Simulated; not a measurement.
# DyB2Rh3, PBE +U: a self-consistent calculation at fixed positions

Program: an electronic-structure code (development build), plane waves with its own PAW datasets. The cell is a slab in vacuum. It was generated, and needn't be a real material.

## Input

Lengths are in Å, energies in eV and positions fractional. Keys for the starting density, mixing and convergence are left out.

```yaml
crystal:
  lattice:
    - [5.587803, 0.0, 0.0]
    - [-0.01173, 2.999627, 0.0]
    - [0.0, 0.0, 15.403932]
  atoms:
    - { symbol: Dy, position: [0.081019, 0.006095, 0.050302] }
    - { symbol: B, position: [0.080085, 0.95646, 0.256671] }
    - { symbol: B, position: [0.587848, 0.973714, 0.153283] }
    - { symbol: Rh, position: [0.350335, 0.456805, 0.203051] }
    - { symbol: Rh, position: [0.570302, 0.533495, 0.050211] }
    - { symbol: Rh, position: [0.833176, 0.442942, 0.203892] }
kpoints:
  mp_grid: { grid: [3, 6, 1], shift: [0.0, 0.5, 0.0] }
magnetization:
  spin_polarized: true
scf:
  occupations: { method: fermi_dirac }
hamiltonian:
  pseudopotentials: { kind: paw }
  xc: pbe
  hubbard:
    projectors: atomic
    sites:
      - { species: Dy, l: f, u_eff: 5.17 }
      - { species: Rh, l: d, u_eff: 2.58 }
basis:
  ecutwfc: 420
```

## Result

- Free energy: -30120.9788 eV per cell, -5020.1631 eV per atom (its zero depends on the PAW datasets)
- Energy extrapolated to zero smearing: -30120.9163 eV per cell
- Valence electrons: 77
- k-points at the start of the run: 9
- Spin: collinear
- Total spin moment of the cell: about 5.6 μB

Electrons near each atom are the smooth valence density's integral over a sphere (radii in Å: Dy 1.40, B 1.15, Rh 1.40). The spheres may overlap, only waves up to 11 Å⁻¹ are summed, and the values aren't ionic charges. The spin moments are the program's own, from other spheres that don't overlap.

| Atom | Electrons | Spin moment, μB |
|---|---|---|
| Dy 1 | 17.73 | 5.22 |
| B 2 | 2.50 | 0.01 |
| B 3 | 3.08 | 0.01 |
| Rh 4 | 16.51 | 0.00 |
| Rh 5 | 16.37 | -0.02 |
| Rh 6 | 16.54 | 0.00 |

Long-wave Fourier components of the smooth valence density, as its integral over the cell times exp(-iG·r), in electrons:

| h k l | d, Å | Re | Im |
|---|---|---|---|
| 0 0 1 | 15.404 | 45.5 | -48.5 |
| 0 0 2 | 7.702 | -2.38 | -39.8 |
| 1 0 0 | 5.588 | -0.05 | -0.88 |
| 1 0 1 | 5.253 | -0.27 | -0.43 |
| 1 0 -1 | 5.253 | -0.54 | -1.26 |
| 0 0 3 | 5.135 | -6.04 | -5.23 |
| 1 0 2 | 4.523 | 1.08 | 0.13 |
| 1 0 -2 | 4.523 | 0.44 | -3.20 |
| 0 0 4 | 3.851 | 18.4 | -1.89 |
| 1 0 3 | 3.781 | 2.22 | -2.15 |
| 1 0 -3 | 3.781 | 4.06 | -2.53 |
| 1 0 4 | 3.171 | -0.36 | -4.29 |
| 1 0 -4 | 3.171 | 4.72 | 1.82 |
| 0 0 5 | 3.081 | 21.4 | -26.1 |

This state isn't known to be the ground state. An open f shell has many self-consistent states, and a run often ends in a higher one.
